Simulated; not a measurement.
# Yb2Ir4, PBE: a self-consistent calculation at fixed positions

Program: an electronic-structure code (development build), plane waves with its own PAW datasets. The cell is a known structure type with other elements put in, then strained and with its atoms displaced. It was generated, and needn't be a real material.

## Input

Lengths are in Å, energies in eV and positions fractional. Keys for the starting density, mixing and convergence are left out.

```yaml
crystal:
  lattice:
    - [0.001792, 3.73697, 3.737754]
    - [3.728956, 0.001729, 3.737816]
    - [3.733345, 3.741422, -0.00266]
  atoms:
    - { symbol: Yb, position: [0.971158, 0.043887, 0.057422] }
    - { symbol: Yb, position: [0.268442, 0.237182, 0.275021] }
    - { symbol: Ir, position: [0.573472, 0.655788, 0.601673] }
    - { symbol: Ir, position: [0.139947, 0.611814, 0.600769] }
    - { symbol: Ir, position: [0.634736, 0.600159, 0.167326] }
    - { symbol: Ir, position: [0.715287, 0.085991, 0.594853] }
kpoints:
  mp_grid: { grid: [4, 4, 4], shift: [0.0, 0.0, 0.5] }
magnetization:
  spin_polarized: false
scf:
  occupations: { method: fermi_dirac }
  lower_state_search: "off"
hamiltonian:
  pseudopotentials: { kind: paw }
  xc: pbe
basis:
  ecutwfc: 420
```

## Result

- Free energy: -75332.1994 eV per cell, -12555.3666 eV per atom (its zero depends on the PAW datasets)
- Energy extrapolated to zero smearing: -75332.0405 eV per cell
- Valence electrons: 116
- k-points at the start of the run: 32
- Spin: not polarised

Electrons near each atom are the smooth valence density's integral over a sphere (radii in Å: Yb 1.40, Ir 1.40). The spheres may overlap, only waves up to 11 Å⁻¹ are summed, and the values aren't ionic charges.

| Atom | Electrons |
|---|---|
| Yb 1 | 22.37 |
| Yb 2 | 22.28 |
| Ir 3 | 16.37 |
| Ir 4 | 16.41 |
| Ir 5 | 16.43 |
| Ir 6 | 16.35 |

Long-wave Fourier components of the smooth valence density, as its integral over the cell times exp(-iG·r), in electrons:

| h k l | d, Å | Re | Im |
|---|---|---|---|
| 0 0 1 | 4.318 | -10.0 | -14.8 |
| 1 1 1 | 4.314 | -1.05 | -3.85 |
| 0 1 0 | 4.311 | 3.85 | -4.69 |
| 1 0 0 | 4.311 | 2.25 | 2.27 |
| 1 1 0 | 3.739 | 6.55 | -1.54 |
| 1 0 1 | 3.738 | 4.55 | 3.17 |
| 0 1 1 | 3.730 | -5.09 | -10.4 |
| 0 1 -1 | 2.645 | 29.9 | -2.73 |
| 1 1 2 | 2.643 | 25.6 | -13.1 |
| 2 1 1 | 2.643 | 28.1 | -21.6 |
| 1 0 -1 | 2.642 | 25.8 | 4.34 |
| 1 2 1 | 2.640 | 25.9 | -11.7 |
| 1 -1 0 | 2.638 | 29.7 | 14.0 |
| 1 0 2 | 2.256 | 27.0 | 11.5 |

This state isn't known to be the ground state.
